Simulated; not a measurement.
# Cu5Dy, r2SCAN0: a self-consistent calculation at fixed positions

Program: an electronic-structure code (development build), plane waves with its own PAW datasets. The cell matches entry 1524135 of the Crystallography Open Database, at 1.035 times its volume per atom.

## Input

Lengths are in Å, energies in eV and positions fractional. Keys for the starting density, mixing and convergence are left out.

```yaml
crystal:
  lattice:
    - [0.0, 3.554136, 3.554136]
    - [3.554136, 0.0, 3.554136]
    - [3.554136, 3.554136, 0.0]
  atoms:
    - { symbol: Cu, position: [0.625, 0.625, 0.625] }
    - { symbol: Cu, position: [0.125, 0.625, 0.625] }
    - { symbol: Cu, position: [0.625, 0.625, 0.125] }
    - { symbol: Cu, position: [0.625, 0.125, 0.625] }
    - { symbol: Dy, position: [0.0, 0.0, 0.0] }
    - { symbol: Cu, position: [0.25, 0.25, 0.25] }
kpoints:
  mp_grid: { grid: [3, 3, 3], shift: [0, 0, 0] }
magnetization:
  spin_polarized: false
scf:
  occupations: { method: methfessel_paxton, width: 0.1835 }
hamiltonian:
  pseudopotentials: { kind: paw }
  xc: r2scan0
basis:
  ecutwfc: 500
```

## Result

The hybrid ran on the mesh above. Its free energy and density were then corrected to a 5×5×5 mesh, by adding the change that an r2SCAN run showed between the two meshes.

- Free energy: -43753.2599 eV per cell, -7292.2100 eV per atom (its zero depends on the PAW datasets)
- Valence electrons: 115
- Spin: not polarised

Electrons near each atom are the smooth valence density's integral over a sphere (radii in Å: Cu 1.40, Dy 1.40). The spheres may overlap, only waves up to 11 Å⁻¹ are summed, and the values aren't ionic charges.

| Atom | Electrons |
|---|---|
| Cu 1 | 18.64 |
| Cu 2 | 18.64 |
| Cu 3 | 18.64 |
| Cu 4 | 18.64 |
| Dy 5 | 17.80 |
| Cu 6 | 18.17 |

Long-wave Fourier components of the smooth valence density, as its integral over the cell times exp(-iG·r), in electrons:

| h k l | d, Å | Re | Im |
|---|---|---|---|
| 0 1 0 | 4.104 | -7.98 | 6.78 |
| 1 0 0 | 4.104 | -7.98 | 6.78 |
| 0 0 1 | 4.104 | -7.98 | 6.78 |
| 1 1 1 | 4.104 | -7.98 | -6.78 |
| 1 1 0 | 3.554 | -1.58 | 0.00 |
| 0 1 1 | 3.554 | -1.63 | 0.00 |
| 1 0 1 | 3.554 | -1.63 | 0.00 |
| 1 -1 0 | 2.513 | 24.5 | 0.00 |
| 0 1 -1 | 2.513 | 24.4 | 0.00 |
| 1 0 -1 | 2.513 | 24.4 | 0.00 |
| 1 2 1 | 2.513 | 24.4 | 0.00 |
| 2 1 1 | 2.513 | 24.4 | 0.00 |
| 1 1 2 | 2.513 | 24.5 | 0.00 |
| 1 -1 1 | 2.143 | 26.5 | -29.0 |

This state isn't known to be the ground state.
